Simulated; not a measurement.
# S4K2Cr2, r2SCAN +U: a self-consistent calculation at fixed positions

Program: an electronic-structure code (development build), plane waves with its own PAW datasets. The cell matches entry 1538538 of the Crystallography Open Database, at 1.045 times its volume per atom.

## Input

Lengths are in Å, energies in eV and positions fractional. Keys for the starting density, mixing and convergence are left out.

```yaml
crystal:
  lattice:
    - [0.0, 2.11998527, 14.31685772]
    - [-1.83595519, -1.05998249, 14.31685772]
    - [1.83595519, -1.05998249, 14.31685772]
  atoms:
    - { symbol: S, position: [0.138, 0.138, 0.138] }
    - { symbol: S, position: [0.638, 0.638, 0.638] }
    - { symbol: S, position: [0.362, 0.362, 0.362] }
    - { symbol: S, position: [0.862, 0.862, 0.862] }
    - { symbol: K, position: [0.25, 0.25, 0.25] }
    - { symbol: K, position: [0.75, 0.75, 0.75] }
    - { symbol: Cr, position: [0.0, 0.0, 0.0], spin: 3.0 }
    - { symbol: Cr, position: [0.5, 0.5, 0.5], spin: -3.0 }
kpoints:
  mp_grid: { grid: [6, 6, 6], shift: [0.5, 0.5, 0.5] }
magnetization:
  spin_polarized: true
scf:
  occupations: { method: cold, width: 0.243 }
hamiltonian:
  pseudopotentials: { kind: paw }
  xc: r2scan
  hubbard:
    projectors: all-electron-ortho-atomic
    sites: [{ species: Cr, l: d, u: 4.48, j: 0.94 }]
basis:
  ecutwfc: 500
```

## Result

- Free energy: -13480.3908 eV per cell, -1685.0488 eV per atom (its zero depends on the PAW datasets)
- Energy extrapolated to zero smearing: -13480.3908 eV per cell
- Valence electrons: 70
- k-points at the start of the run: 28
- Spin: collinear
- Total spin moment of the cell: about 0.0 μB

Electrons near each atom are the smooth valence density's integral over a sphere (radii in Å: S 1.32, K 1.40, Cr 1.40). The spheres may overlap, only waves up to 11 Å⁻¹ are summed, and the values aren't ionic charges. The spin moments are the program's own, from other spheres that don't overlap.

| Atom | Electrons | Spin moment, μB |
|---|---|---|
| S 1 | 5.45 | 0.08 |
| S 2 | 5.45 | -0.08 |
| S 3 | 5.45 | -0.08 |
| S 4 | 5.45 | 0.08 |
| K 5 | 7.87 | 0.00 |
| K 6 | 7.87 | 0.00 |
| Cr 7 | 13.19 | 2.83 |
| Cr 8 | 13.19 | -2.83 |

Long-wave Fourier components of the smooth valence density, as its integral over the cell times exp(-iG·r), in electrons:

| h k l | d, Å | Re | Im |
|---|---|---|---|
| 2 2 2 | 7.158 | 19.9 | 0.00 |
| 4 4 4 | 3.579 | 24.1 | 0.00 |
| 1 0 1 | 3.146 | 6.72 | 0.00 |
| 1 1 0 | 3.146 | 6.72 | 0.00 |
| 0 1 1 | 3.146 | 6.72 | 0.00 |
| 1 1 2 | 3.049 | 18.5 | 0.00 |
| 1 2 1 | 3.049 | 18.5 | 0.00 |
| 2 1 1 | 3.049 | 18.5 | 0.00 |
| 3 2 3 | 2.736 | 33.9 | 0.00 |
| 2 3 3 | 2.736 | 33.9 | 0.00 |
| 3 3 2 | 2.736 | 33.9 | 0.00 |
| 3 3 4 | 2.556 | 2.53 | 0.00 |
| 3 4 3 | 2.556 | 2.53 | 0.00 |
| 4 3 3 | 2.556 | 2.53 | 0.00 |

This state isn't known to be the ground state.
